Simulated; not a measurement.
# Cs4Hg4Br11Ni, PBE: a self-consistent calculation at fixed positions

Program: an electronic-structure code (development build), plane waves with its own PAW datasets. The cell is a crystal's, with a point defect. It was generated, and needn't be a real material.

## Input

Lengths are in Å, energies in eV and positions fractional. Keys for the starting density, mixing and convergence are left out.

```yaml
crystal:
  lattice:
    - [5.943518, -0.038422, -5.817767]
    - [-0.019829, 11.56414, 0.057014]
    - [5.939309, 0.018593, 5.813559]
  atoms:
    - { symbol: Cs, position: [0.006316, 0.008589, 0.020964] }
    - { symbol: Cs, position: [0.998397, 0.504084, 0.008305] }
    - { symbol: Cs, position: [0.517549, 0.004914, 0.479879] }
    - { symbol: Cs, position: [0.487869, 0.518201, 0.51918] }
    - { symbol: Hg, position: [0.033756, 0.249816, 0.523792] }
    - { symbol: Hg, position: [0.000615, 0.785734, 0.50465] }
    - { symbol: Hg, position: [0.490046, 0.272482, 0.971447] }
    - { symbol: Hg, position: [0.503821, 0.753795, 0.012252] }
    - { symbol: Br, position: [0.257262, 0.245327, 0.744941] }
    - { symbol: Br, position: [0.25315, 0.730541, 0.75352] }
    - { symbol: Br, position: [0.751568, 0.254641, 0.294535] }
    - { symbol: Br, position: [0.742669, 0.751187, 0.270202] }
    - { symbol: Br, position: [0.033777, 0.992674, 0.481314] }
    - { symbol: Br, position: [0.997289, 0.494247, 0.552701] }
    - { symbol: Br, position: [0.499251, 0.997764, 0.004584] }
    - { symbol: Br, position: [0.4755, 0.525827, 0.009531] }
    - { symbol: Br, position: [0.251675, 0.259187, 0.25393] }
    - { symbol: Br, position: [0.246934, 0.768907, 0.277866] }
    - { symbol: Ni, position: [0.759446, 0.269492, 0.727246] }
    - { symbol: Br, position: [0.724256, 0.734593, 0.754087] }
kpoints:
  mp_grid: { grid: [2, 2, 2], shift: [0.5, 0.0, 0.0] }
magnetization:
  spin_polarized: false
scf:
  occupations: { method: gaussian, width: 0.241 }
  lower_state_search: "off"
hamiltonian:
  pseudopotentials: { kind: paw }
  xc: pbe
basis:
  ecutwfc: 420
```

## Result

- Free energy: -114406.4519 eV per cell, -5720.3226 eV per atom (its zero depends on the PAW datasets)
- Energy extrapolated to zero smearing: -114406.3116 eV per cell
- Valence electrons: 211
- k-points at the start of the run: 4
- Spin: not polarised

Electrons near each atom are the smooth valence density's integral over a sphere (radii in Å: Cs 1.40, Hg 1.40, Br 1.40, Ni 1.38). The spheres may overlap, only waves up to 11 Å⁻¹ are summed, and the values aren't ionic charges.

| Atom | Electrons |
|---|---|
| Cs 1 | 6.66 |
| Cs 2 | 6.66 |
| Cs 3 | 6.67 |
| Cs 4 | 6.67 |
| Hg 5 | 18.43 |
| Hg 6 | 18.46 |
| Hg 7 | 18.41 |
| Hg 8 | 18.39 |
| Br 9 | 6.06 |
| Br 10 | 6.00 |
| Br 11 | 5.96 |
| Br 12 | 6.02 |
| Br 13 | 6.14 |
| Br 14 | 5.98 |
| Br 15 | 6.00 |
| Br 16 | 6.04 |
| Br 17 | 6.02 |
| Br 18 | 6.03 |
| Ni 19 | 16.88 |
| Br 20 | 6.02 |

Long-wave Fourier components of the smooth valence density, as its integral over the cell times exp(-iG·r), in electrons:

| h k l | d, Å | Re | Im |
|---|---|---|---|
| 0 1 0 | 11.564 | -1.02 | -9.41 |
| 1 0 0 | 8.315 | -1.08 | 3.89 |
| 0 0 1 | 8.309 | -5.88 | 15.5 |
| 1 -1 0 | 6.781 | -0.15 | 1.98 |
| 0 1 1 | 6.763 | 11.2 | -4.77 |
| 0 1 -1 | 6.733 | -23.3 | 12.2 |
| 1 1 0 | 6.721 | 11.5 | -5.89 |
| 1 0 1 | 5.941 | -75.3 | 1.17 |
| 1 0 -1 | 5.816 | -54.9 | -2.14 |
| 0 2 0 | 5.782 | -74.1 | 13.1 |
| 1 -1 1 | 5.292 | 1.70 | -9.12 |
| 1 1 1 | 5.277 | -3.06 | 9.48 |
| 1 -1 -1 | 5.216 | -2.53 | 13.3 |
| 1 1 -1 | 5.175 | -4.65 | -8.94 |

This state isn't known to be the ground state.
